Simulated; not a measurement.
# Zn4O4H4Mg4, r2SCAN: a self-consistent calculation at fixed positions

Program: an electronic-structure code (development build), plane waves with its own PAW datasets. The cell is a known structure type with other elements put in, at an estimated volume. It was generated, and needn't be a real material.

## Input

Lengths are in Å, energies in eV and positions fractional. Keys for the starting density, mixing and convergence are left out.

```yaml
crystal:
  lattice:
    - [10.750736, 0.0, 0.0]
    - [0.0, 3.271575, 0.0]
    - [0.0, 0.0, 4.957553]
  atoms:
    - { symbol: Zn, position: [0.13816, 0.75, 0.5313] }
    - { symbol: Zn, position: [0.36184, 0.25, 0.0313] }
    - { symbol: Zn, position: [0.63816, 0.75, 0.9687] }
    - { symbol: Zn, position: [0.86184, 0.25, 0.4687] }
    - { symbol: O, position: [0.449, 0.75, 0.787] }
    - { symbol: O, position: [0.051, 0.25, 0.287] }
    - { symbol: O, position: [0.949, 0.75, 0.713] }
    - { symbol: O, position: [0.551, 0.25, 0.213] }
    - { symbol: H, position: [0.9394, 0.75, 0.9029] }
    - { symbol: H, position: [0.5606, 0.25, 0.4029] }
    - { symbol: H, position: [0.4394, 0.75, 0.5971] }
    - { symbol: H, position: [0.0606, 0.25, 0.0971] }
    - { symbol: Mg, position: [0.204, 0.25, 0.774] }
    - { symbol: Mg, position: [0.296, 0.75, 0.274] }
    - { symbol: Mg, position: [0.704, 0.25, 0.726] }
    - { symbol: Mg, position: [0.796, 0.75, 0.226] }
kpoints:
  mp_grid: { grid: [2, 6, 4], shift: [0.5, 0.0, 0.0] }
magnetization:
  spin_polarized: false
scf:
  occupations: { method: fermi_dirac, width: 0.0383 }
  lower_state_search: "off"
hamiltonian:
  pseudopotentials: { kind: paw }
  xc: r2scan
basis:
  ecutwfc: 500
```

## Result

- Free energy: -23332.3343 eV per cell, -1458.2709 eV per atom (its zero depends on the PAW datasets)
- Energy extrapolated to zero smearing: -23332.3219 eV per cell
- Valence electrons: 116
- k-points at the start of the run: 12
- Spin: not polarised

Electrons near each atom are the smooth valence density's integral over a sphere (radii in Å: Zn 1.40, O 0.95, H 0.66, Mg 1.40). The spheres may overlap, only waves up to 11 Å⁻¹ are summed, and the values aren't ionic charges.

| Atom | Electrons |
|---|---|
| Zn 1 | 11.72 |
| Zn 2 | 11.72 |
| Zn 3 | 11.72 |
| Zn 4 | 11.72 |
| O 5 | 5.84 |
| O 6 | 5.84 |
| O 7 | 5.84 |
| O 8 | 5.84 |
| H 9 | 1.12 |
| H 10 | 1.12 |
| H 11 | 1.12 |
| H 12 | 1.12 |
| Mg 13 | 9.71 |
| Mg 14 | 9.71 |
| Mg 15 | 9.71 |
| Mg 16 | 9.71 |

Long-wave Fourier components of the smooth valence density, as its integral over the cell times exp(-iG·r), in electrons:

| h k l | d, Å | Re | Im |
|---|---|---|---|
| 2 0 0 | 5.375 | -16.6 | 0.00 |
| 1 0 1 | 4.502 | -26.4 | 0.00 |
| 1 0 -1 | 4.502 | -26.4 | 0.00 |
| 2 0 1 | 3.644 | 11.4 | 0.00 |
| 2 0 -1 | 3.644 | -11.4 | 0.00 |
| 3 0 1 | 2.904 | 23.5 | 0.00 |
| 3 0 -1 | 2.904 | 23.5 | 0.00 |
| 2 1 0 | 2.795 | 5.56 | 0.00 |
| 2 -1 0 | 2.795 | -5.56 | 0.00 |
| 0 1 1 | 2.731 | 2.66 | 0.00 |
| 0 1 -1 | 2.731 | -2.66 | 0.00 |
| 4 0 0 | 2.688 | -13.5 | 0.00 |
| 1 1 1 | 2.647 | -26.8 | 0.00 |
| 1 1 -1 | 2.647 | -26.8 | 0.00 |

This state isn't known to be the ground state.
